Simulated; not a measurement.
# I6, HSE06: a self-consistent calculation at fixed positions

Program: an electronic-structure code (development build), plane waves with its own PAW datasets. The cell is a known structure type with other elements put in, then strained and with its atoms displaced. It was generated, and needn't be a real material.

## Input

Lengths are in Å, energies in eV and positions fractional. Keys for the starting density, mixing and convergence are left out.

```yaml
crystal:
  lattice:
    - [7.388225, -0.053571, -0.016746]
    - [-3.740506, 6.386548, -0.095384]
    - [-0.012917, -0.092413, 5.455186]
  atoms:
    - { symbol: I, position: [0.346186, 0.667187, 0.022015] }
    - { symbol: I, position: [0.695999, 0.326743, 0.018844] }
    - { symbol: I, position: [0.962081, 0.996117, 0.013964] }
    - { symbol: I, position: [0.497381, 0.002648, 0.563239] }
    - { symbol: I, position: [0.495274, 0.481726, 0.4369] }
    - { symbol: I, position: [0.023728, 0.498069, 0.499596] }
kpoints:
  mp_grid: { grid: [2, 2, 2], shift: [0, 0, 0] }
magnetization:
  spin_polarized: false
scf:
  occupations: { method: cold, width: 0.0557 }
hamiltonian:
  pseudopotentials: { kind: paw }
  xc: hse06
basis:
  ecutwfc: 420
```

## Result

The hybrid ran on the mesh above. Its free energy and density were then corrected to a 3×3×4 mesh, by adding the change that a PBE run showed between the two meshes.

- Free energy: -45101.5186 eV per cell, -7516.9198 eV per atom (its zero depends on the PAW datasets)
- Valence electrons: 102
- k-points at the start of the run: 8
- Spin: not polarised

Electrons near each atom are the smooth valence density's integral over a sphere (radii in Å: I 1.40). The spheres may overlap, only waves up to 11 Å⁻¹ are summed, and the values aren't ionic charges.

| Atom | Electrons |
|---|---|
| I 1 | 14.84 |
| I 2 | 14.84 |
| I 3 | 14.97 |
| I 4 | 14.91 |
| I 5 | 14.90 |
| I 6 | 14.93 |

Long-wave Fourier components of the smooth valence density, as its integral over the cell times exp(-iG·r), in electrons:

| h k l | d, Å | Re | Im |
|---|---|---|---|
| 1 -1 0 | 6.428 | -16.4 | 6.34 |
| 0 1 0 | 6.357 | -13.8 | -2.02 |
| 1 0 0 | 6.347 | -13.6 | 2.44 |
| 0 0 1 | 5.453 | 1.90 | -4.88 |
| 0 1 -1 | 4.209 | 13.5 | -8.45 |
| 1 -1 1 | 4.184 | 11.5 | -4.85 |
| 1 0 -1 | 4.180 | 11.6 | 6.57 |
| 1 -1 -1 | 4.133 | 10.4 | 13.0 |
| 1 0 1 | 4.094 | 11.8 | 7.22 |
| 0 1 1 | 4.072 | 12.7 | 11.7 |
| 1 -2 0 | 3.699 | 22.8 | -2.00 |
| 2 -1 0 | 3.694 | 21.6 | 3.51 |
| 1 1 0 | 3.653 | 22.5 | 3.70 |
| 2 -2 0 | 3.214 | 33.4 | 2.32 |

This state isn't known to be the ground state.
